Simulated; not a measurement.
# Eu2O2I2, r2SCAN with spin-orbit coupling: a self-consistent calculation at fixed positions

Program: an electronic-structure code (development build), plane waves with its own PAW datasets. The cell is strained, with displaced atoms. It was generated, and needn't be a real material.

## Input

Lengths are in Å, energies in eV and positions fractional. Keys for the starting density, mixing and convergence are left out.

```yaml
crystal:
  lattice:
    - [3.842462, -0.012848, -0.014098]
    - [-0.012848, 3.83332, 0.008594]
    - [-0.032434, 0.019772, 8.916631]
  atoms:
    - { symbol: Eu, position: [0.99043, 0.507783, 0.120121], spin: 7, spin_axis: [0.99999, -0.00334, -0.00367] }
    - { symbol: Eu, position: [0.498335, 0.001735, 0.87837], spin: 7, spin_axis: [0.99999, -0.00334, -0.00367] }
    - { symbol: O, position: [0.990261, 0.006056, 0.000505] }
    - { symbol: O, position: [0.493209, 0.505124, 0.999351] }
    - { symbol: I, position: [0.001285, 0.480059, 0.67428] }
    - { symbol: I, position: [0.500984, 0.995187, 0.325516] }
kpoints:
  mp_grid: { grid: [5, 5, 2], shift: [0.0, 0.5, 0.5] }
magnetization:
  noncollinear: true
  spin_orbit: true
scf:
  occupations: { method: cold, width: 0.1086 }
hamiltonian:
  pseudopotentials: { kind: paw_fr }
  xc: r2scan
basis:
  ecutwfc: 500
```

## Result

- Free energy: -33702.3818 eV per cell, -5617.0636 eV per atom (its zero depends on the PAW datasets)
- Energy extrapolated to zero smearing: -33702.3815 eV per cell
- Valence electrons: 80
- k-points at the start of the run: 50
- Spin: spinor wavefunctions
- Total spin moment of the cell: about (12.0, 0.0, -0.1) μB

Electrons near each atom are the smooth valence density's integral over a sphere (radii in Å: Eu 1.40, O 0.95, I 1.40). The spheres may overlap, only waves up to 11 Å⁻¹ are summed, and the values aren't ionic charges. The spin moments are the program's own, under a smooth weight round each atom that overlaps its neighbours', so an atom can show some of a neighbour's spin and they needn't add up to the total.

| Atom | Electrons | Spin moment (x, y, z), μB |
|---|---|---|
| Eu 1 | 14.98 | 5.84, -0.02, -0.02 |
| Eu 2 | 14.97 | 5.84, -0.02, -0.02 |
| O 3 | 5.85 | 0.22, 0.00, 0.00 |
| O 4 | 5.85 | 0.22, 0.00, 0.00 |
| I 5 | 15.20 | -0.04, 0.00, 0.00 |
| I 6 | 15.19 | -0.04, 0.00, 0.00 |

Long-wave Fourier components of the smooth valence density, as its integral over the cell times exp(-iG·r), in electrons:

| h k l | d, Å | Re | Im |
|---|---|---|---|
| 0 0 1 | 8.916 | 19.8 | 0.10 |
| 0 0 2 | 4.458 | -3.19 | 0.00 |
| 1 0 0 | 3.842 | -0.03 | 0.65 |
| 0 1 0 | 3.833 | 0.10 | -0.75 |
| 1 0 -1 | 3.538 | -0.64 | -5.00 |
| 0 1 1 | 3.527 | 1.96 | -4.68 |
| 1 0 1 | 3.519 | 0.72 | 5.98 |
| 0 1 -1 | 3.516 | -2.13 | 6.21 |
| 0 0 3 | 2.972 | 16.5 | -0.13 |
| 1 0 -2 | 2.921 | -0.36 | 35.0 |
| 0 1 2 | 2.913 | -0.93 | 35.2 |
| 0 1 -2 | 2.900 | 0.45 | -33.9 |
| 1 0 2 | 2.900 | 0.74 | -34.5 |
| 1 -1 0 | 2.723 | -27.3 | 1.17 |

This state isn't known to be the ground state.
